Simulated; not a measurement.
# SnCl4, PBE: a self-consistent calculation at fixed positions

Program: an electronic-structure code (development build), plane waves with its own PAW datasets. The system is an isolated atom, molecule or cluster in a periodic box.

## Input

Lengths are in Å, energies in eV and positions fractional. Keys for the starting density, mixing and convergence are left out.

```yaml
crystal:
  lattice:
    - [14.652806, 0.0, 0.0]
    - [0.0, 14.939892, 0.0]
    - [0.0, 0.0, 14.304552]
  atoms:
    - { symbol: Sn, position: [0.485329881, 0.490462927, 0.55477593] }
    - { symbol: Cl, position: [0.49194104, 0.511307061, 0.39821231] }
    - { symbol: Cl, position: [0.38874798, 0.381277773, 0.56966687] }
    - { symbol: Cl, position: [0.429491476, 0.618722227, 0.60178769] }
    - { symbol: Cl, position: [0.61125202, 0.462437611, 0.599220375] }
kpoints:
  mp_grid: { grid: [1, 1, 1], shift: [0.0, 0.0, 0.0] }
magnetization:
  spin_polarized: false
scf:
  occupations: { method: fermi_dirac }
  lower_state_search: "off"
hamiltonian:
  pseudopotentials: { kind: paw }
  xc: pbe
basis:
  ecutwfc: 420
```

## Result

- Free energy: -10345.1683 eV per cell, -2069.0337 eV per atom (its zero depends on the PAW datasets)
- Energy extrapolated to zero smearing: -10345.1683 eV per cell
- Valence electrons: 42
- k-points at the start of the run: 1
- Spin: not polarised

Electrons near each atom are the smooth valence density's integral over a sphere (radii in Å: Sn 1.40, Cl 1.28). The spheres may overlap, only waves up to 11 Å⁻¹ are summed, and the values aren't ionic charges.

| Atom | Electrons |
|---|---|
| Sn 1 | 13.11 |
| Cl 2 | 6.26 |
| Cl 3 | 6.31 |
| Cl 4 | 6.30 |
| Cl 5 | 6.50 |

Long-wave Fourier components of the smooth valence density, as its integral over the cell times exp(-iG·r), in electrons:

| h k l | d, Å | Re | Im |
|---|---|---|---|
| 0 1 0 | 14.940 | -36.9 | -1.88 |
| 1 0 0 | 14.653 | -36.8 | -4.57 |
| 0 0 1 | 14.305 | -35.3 | 11.3 |
| 1 1 0 | 10.461 | 32.6 | 3.51 |
| 1 -1 0 | 10.461 | 32.7 | 1.81 |
| 0 1 1 | 10.332 | 31.7 | -7.02 |
| 0 1 -1 | 10.332 | 30.4 | 11.1 |
| 1 0 1 | 10.236 | 32.3 | -4.90 |
| 1 0 -1 | 10.236 | 29.8 | 13.1 |
| 1 1 1 | 8.444 | -27.9 | 4.03 |
| 1 1 -1 | 8.444 | -26.6 | -11.3 |
| 1 -1 1 | 8.444 | -28.0 | 5.39 |
| 1 -1 -1 | 8.444 | -27.8 | -8.15 |
| 0 2 0 | 7.470 | 25.0 | 3.39 |

This state isn't known to be the ground state.
